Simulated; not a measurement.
# Mn3ZnNNi3Sn, PBE: a self-consistent calculation at fixed positions

Program: an electronic-structure code (development build), plane waves with its own PAW datasets. The cell is a stack of two films. It was generated, and needn't be a real material.

## Input

Lengths are in Å, energies in eV and positions fractional. Keys for the starting density, mixing and convergence are left out.

```yaml
crystal:
  lattice:
    - [3.852927, 0.000197, -0.001275]
    - [0.000197, 3.853186, 5.5e-05]
    - [-0.002621, 0.000112, 7.915869]
  atoms:
    - { symbol: Mn, position: [0.337009, 0.798552, 0.377035] }
    - { symbol: Mn, position: [0.860415, 0.799773, 0.128524] }
    - { symbol: Mn, position: [0.34547, 0.28101, 0.136274] }
    - { symbol: Zn, position: [0.82194, 0.302738, 0.381012] }
    - { symbol: "N", position: [0.332382, 0.780956, 0.140822] }
    - { symbol: Ni, position: [0.462874, 0.173052, 0.88562] }
    - { symbol: Ni, position: [0.445058, 0.664842, 0.64558] }
    - { symbol: Ni, position: [0.944478, 0.708282, 0.880609] }
    - { symbol: Sn, position: [0.963862, 0.179602, 0.65638] }
kpoints:
  mp_grid: { grid: [5, 5, 3], shift: [0.0, 0.0, 0.5] }
magnetization:
  spin_polarized: false
scf:
  occupations: { method: fermi_dirac }
  lower_state_search: "off"
hamiltonian:
  pseudopotentials: { kind: paw }
  xc: pbe
basis:
  ecutwfc: 420
```

## Result

- Free energy: -38939.3211 eV per cell, -4326.5912 eV per atom (its zero depends on the PAW datasets)
- Energy extrapolated to zero smearing: -38939.1164 eV per cell
- Valence electrons: 130
- k-points at the start of the run: 38
- Spin: not polarised

Electrons near each atom are the smooth valence density's integral over a sphere (radii in Å: Mn 1.40, Zn 1.40, N 1.02, Ni 1.38, Sn 1.40). The spheres may overlap, only waves up to 11 Å⁻¹ are summed, and the values aren't ionic charges.

| Atom | Electrons |
|---|---|
| Mn 1 | 14.87 |
| Mn 2 | 15.38 |
| Mn 3 | 15.27 |
| Zn 4 | 11.55 |
| N 5 | 5.14 |
| Ni 6 | 17.81 |
| Ni 7 | 17.72 |
| Ni 8 | 17.92 |
| Sn 9 | 12.54 |

Long-wave Fourier components of the smooth valence density, as its integral over the cell times exp(-iG·r), in electrons:

| h k l | d, Å | Re | Im |
|---|---|---|---|
| 0 0 1 | 7.916 | 11.6 | 5.23 |
| 0 0 2 | 3.958 | -6.55 | 0.23 |
| 0 1 0 | 3.853 | 2.16 | 11.0 |
| 1 0 0 | 3.853 | -8.15 | -6.80 |
| 1 0 -1 | 3.465 | 7.10 | 2.81 |
| 0 1 1 | 3.465 | 5.53 | -3.93 |
| 0 1 -1 | 3.465 | 6.12 | 1.07 |
| 1 0 1 | 3.463 | 0.32 | 0.73 |
| 1 0 -2 | 2.762 | 6.54 | -1.65 |
| 0 1 2 | 2.761 | 5.24 | 3.80 |
| 0 1 -2 | 2.761 | -3.47 | -5.65 |
| 1 0 2 | 2.760 | -5.62 | 5.90 |
| 1 1 0 | 2.725 | 1.08 | 6.51 |
| 1 -1 0 | 2.724 | -0.25 | -8.62 |

This state isn't known to be the ground state.
